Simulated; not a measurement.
# Cd6Ge3La2, a composed functional: a self-consistent calculation at fixed positions

Program: an electronic-structure code (development build), plane waves with its own PAW datasets. The cell is a known structure type with other elements put in, then strained and with its atoms displaced. It was generated, and needn't be a real material.

## Input

Lengths are in Å, energies in eV and positions fractional. Keys for the starting density, mixing and convergence are left out.

```yaml
crystal:
  lattice:
    - [8.458156, -0.016857, 0.059507]
    - [-4.243676, 7.240574, 0.016488]
    - [0.032032, 0.028742, 4.497068]
  atoms:
    - { symbol: Cd, position: [0.205401, 0.008614, 0.957942] }
    - { symbol: Cd, position: [0.813104, 0.813076, 0.025098] }
    - { symbol: Cd, position: [0.994648, 0.188994, 0.064243] }
    - { symbol: Ge, position: [0.35745, 0.976947, 0.452713] }
    - { symbol: Ge, position: [0.62546, 0.589418, 0.563263] }
    - { symbol: Ge, position: [0.95884, 0.389767, 0.561874] }
    - { symbol: La, position: [0.320615, 0.666142, 0.972203] }
    - { symbol: La, position: [0.710168, 0.341817, 0.984597] }
    - { symbol: Cd, position: [0.704715, 0.008085, 0.494962] }
    - { symbol: Cd, position: [0.296096, 0.299361, 0.514229] }
    - { symbol: Cd, position: [0.979107, 0.690682, 0.558723] }
kpoints:
  mp_grid: { grid: [3, 3, 4], shift: [0.0, 0.5, 0.0] }
magnetization:
  spin_polarized: false
scf:
  occupations: { method: cold, width: 0.0395 }
  lower_state_search: "off"
hamiltonian:
  pseudopotentials: { kind: paw }
  xc: { exchange: { pbe: 0.14, b88: 0.86 }, correlation: pbe }
basis:
  ecutwfc: 420
```

## Result

- Free energy: -75079.6241 eV per cell, -6825.4204 eV per atom (its zero depends on the PAW datasets)
- Energy extrapolated to zero smearing: -75079.6238 eV per cell
- Valence electrons: 184
- k-points at the start of the run: 19
- Spin: not polarised

Electrons near each atom are the smooth valence density's integral over a sphere (radii in Å: Cd 1.40, Ge 1.40, La 1.40). The spheres may overlap, only waves up to 11 Å⁻¹ are summed, and the values aren't ionic charges.

| Atom | Electrons |
|---|---|
| Cd 1 | 18.85 |
| Cd 2 | 18.81 |
| Cd 3 | 18.82 |
| Ge 4 | 12.90 |
| Ge 5 | 12.91 |
| Ge 6 | 13.10 |
| La 7 | 8.11 |
| La 8 | 8.28 |
| Cd 9 | 18.71 |
| Cd 10 | 18.72 |
| Cd 11 | 18.88 |

Long-wave Fourier components of the smooth valence density, as its integral over the cell times exp(-iG·r), in electrons:

| h k l | d, Å | Re | Im |
|---|---|---|---|
| 1 -1 0 | 7.314 | 19.1 | -5.75 |
| 1 0 0 | 7.288 | 27.9 | 5.38 |
| 0 1 0 | 7.232 | 21.1 | -1.71 |
| 0 0 1 | 4.497 | -20.5 | 9.50 |
| 2 -1 0 | 4.229 | -27.5 | 1.03 |
| 1 -2 0 | 4.196 | -26.9 | -0.67 |
| 1 1 0 | 4.181 | -23.7 | -11.9 |
| 1 0 1 | 3.859 | 20.1 | -0.98 |
| 0 1 1 | 3.841 | 14.3 | -11.2 |
| 1 -1 1 | 3.840 | 30.3 | 2.71 |
| 1 -1 -1 | 3.821 | 6.36 | 5.13 |
| 0 1 -1 | 3.797 | 27.3 | 14.6 |
| 1 0 -1 | 3.795 | 17.7 | -4.71 |
| 2 -2 0 | 3.657 | -3.29 | -3.20 |

This state isn't known to be the ground state.
